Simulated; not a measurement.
# Tb2Cd2, PBE +U: a self-consistent calculation at fixed positions

Program: an electronic-structure code (development build), plane waves with its own PAW datasets. The cell matches entry 1524580 of the Crystallography Open Database, at 1.003 times its volume per atom.

## Input

Lengths are in Å, energies in eV and positions fractional. Keys for the starting density, mixing and convergence are left out.

```yaml
crystal:
  lattice:
    - [3.73757496, 0.0, 0.0]
    - [0.0, 3.73757496, 0.0]
    - [0.0, 0.0, 7.47514992]
  atoms:
    - { symbol: Tb, position: [0.0, 0.0, 0.0] }
    - { symbol: Tb, position: [0.0, 0.0, 0.5] }
    - { symbol: Cd, position: [0.5, 0.5, 0.25] }
    - { symbol: Cd, position: [0.5, 0.5, 0.75] }
kpoints:
  mp_grid: { grid: [5, 5, 3], shift: [0.0, 0.0, 0.0] }
magnetization:
  spin_polarized: true
scf:
  occupations: { method: fermi_dirac }
hamiltonian:
  pseudopotentials: { kind: paw }
  xc: pbe
  hubbard: { projectors: atomic, sites: [{ species: Tb, l: f, u_eff: 5.05 }] }
basis:
  ecutwfc: 420
```

## Result

- Free energy: -36397.1372 eV per cell, -9099.2843 eV per atom (its zero depends on the PAW datasets)
- Energy extrapolated to zero smearing: -36397.0977 eV per cell
- Valence electrons: 78
- k-points at the start of the run: 38 (the crystal's symmetry wasn't imposed)
- Spin: collinear
- Total spin moment of the cell: about -13.5 μB

Electrons near each atom are the smooth valence density's integral over a sphere (radii in Å: Tb 1.40, Cd 1.40). The spheres may overlap, only waves up to 11 Å⁻¹ are summed, and the values aren't ionic charges. The spin moments are the program's own, from other spheres that don't overlap.

| Atom | Electrons | Spin moment, μB |
|---|---|---|
| Tb 1 | 16.67 | -6.36 |
| Tb 2 | 16.67 | -6.36 |
| Cd 3 | 18.83 | -0.04 |
| Cd 4 | 18.83 | -0.04 |

Long-wave Fourier components of the smooth valence density, as its integral over the cell times exp(-iG·r), in electrons:

| h k l | d, Å | Re | Im |
|---|---|---|---|
| 0 0 2 | 3.738 | -4.04 | 0.00 |
| 0 1 0 | 3.738 | -4.05 | 0.00 |
| 1 0 0 | 3.738 | -4.05 | 0.00 |
| 0 1 2 | 2.643 | 45.0 | 0.00 |
| 0 1 -2 | 2.643 | 45.0 | 0.00 |
| 1 0 2 | 2.643 | 45.0 | 0.00 |
| 1 0 -2 | 2.643 | 45.0 | 0.00 |
| 1 1 0 | 2.643 | 45.0 | 0.00 |
| 1 -1 0 | 2.643 | 45.0 | 0.00 |
| 1 1 2 | 2.158 | -3.23 | 0.00 |
| 1 1 -2 | 2.158 | -3.23 | 0.00 |
| 1 -1 2 | 2.158 | -3.23 | 0.00 |
| 1 -1 -2 | 2.158 | -3.23 | 0.00 |
| 0 0 4 | 1.869 | 30.7 | 0.00 |

This state isn't known to be the ground state. An open f shell has many self-consistent states, and a run often ends in a higher one.
